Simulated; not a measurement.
# Sm3Ir2O10, PBE: a self-consistent calculation at fixed positions

Program: an electronic-structure code (development build), plane waves with its own PAW datasets. The cell is a slab in vacuum. It was generated, and needn't be a real material.

## Input

Lengths are in Å, energies in eV and positions fractional. Keys for the starting density, mixing and convergence are left out.

```yaml
crystal:
  lattice:
    - [10.200712, 0.0, 0.0]
    - [1.204815, -5.468384, 0.0]
    - [0.0, 0.0, 20.1427319]
  atoms:
    - { symbol: Sm, position: [0.144752, 0.394146, 0.45663119] }
    - { symbol: Sm, position: [0.758301, 0.630181, 0.50346464] }
    - { symbol: Sm, position: [0.519513, 0.252484, 0.42198844] }
    - { symbol: Ir, position: [0.871481, 0.105735, 0.43172156] }
    - { symbol: Ir, position: [0.413046, 0.736534, 0.49265964] }
    - { symbol: O, position: [0.257557, 0.685665, 0.53803888] }
    - { symbol: O, position: [0.476236, 0.994764, 0.54617781] }
    - { symbol: O, position: [0.981892, 0.795056, 0.47607459] }
    - { symbol: O, position: [0.538107, 0.515646, 0.52141846] }
    - { symbol: O, position: [0.305746, 0.077258, 0.4481357] }
    - { symbol: O, position: [0.21924, 0.221932, 0.57801156] }
    - { symbol: O, position: [0.94178, 0.29979, 0.50094222] }
    - { symbol: O, position: [0.325601, 0.572417, 0.43688722] }
    - { symbol: O, position: [0.709631, 0.122089, 0.48306797] }
    - { symbol: O, position: [0.560519, 0.789116, 0.43901403] }
kpoints:
  mp_grid: { grid: [2, 4, 1], shift: [0.5, 0.5, 0.0] }
magnetization:
  spin_polarized: false
scf:
  occupations: { method: fermi_dirac }
  lower_state_search: "off"
hamiltonian:
  pseudopotentials: { kind: paw }
  xc: pbe
efield:
  axis: 3
  dipole_correction: true
basis:
  ecutwfc: 420
```

## Result

- Free energy: -54253.4022 eV per cell, -3616.8935 eV per atom (its zero depends on the PAW datasets)
- Energy extrapolated to zero smearing: -54252.2041 eV per cell
- Valence electrons: 142
- k-points at the start of the run: 4
- Spin: not polarised

Electrons near each atom are the smooth valence density's integral over a sphere (radii in Å: Sm 1.40, Ir 1.40, O 0.95). The spheres may overlap, only waves up to 11 Å⁻¹ are summed, and the values aren't ionic charges.

| Atom | Electrons |
|---|---|
| Sm 1 | 13.67 |
| Sm 2 | 13.58 |
| Sm 3 | 13.65 |
| Ir 4 | 15.97 |
| Ir 5 | 17.40 |
| O 6 | 5.46 |
| O 7 | 5.40 |
| O 8 | 5.47 |
| O 9 | 5.85 |
| O 10 | 5.58 |
| O 11 | 5.17 |
| O 12 | 5.57 |
| O 13 | 5.78 |
| O 14 | 5.60 |
| O 15 | 5.67 |

Long-wave Fourier components of the smooth valence density, as its integral over the cell times exp(-iG·r), in electrons:

| h k l | d, Å | Re | Im |
|---|---|---|---|
| 0 0 1 | 20.143 | -134 | -20.0 |
| 0 0 2 | 10.071 | 112 | 35.2 |
| 1 0 0 | 9.962 | -18.3 | -3.33 |
| 1 0 1 | 8.929 | 20.9 | 4.24 |
| 1 0 -1 | 8.929 | 13.0 | 1.32 |
| 1 0 2 | 7.082 | -19.7 | -3.03 |
| 1 0 -2 | 7.082 | -6.85 | 0.76 |
| 0 0 3 | 6.714 | -80.9 | -42.6 |
| 1 0 3 | 5.568 | 14.7 | -0.79 |
| 1 0 -3 | 5.568 | 1.71 | -2.14 |
| 0 1 0 | 5.468 | -4.62 | -4.37 |
| 1 1 0 | 5.299 | 2.97 | -4.92 |
| 0 1 1 | 5.277 | -1.70 | -0.15 |
| 0 1 -1 | 5.277 | 12.5 | 3.77 |

This state isn't known to be the ground state.
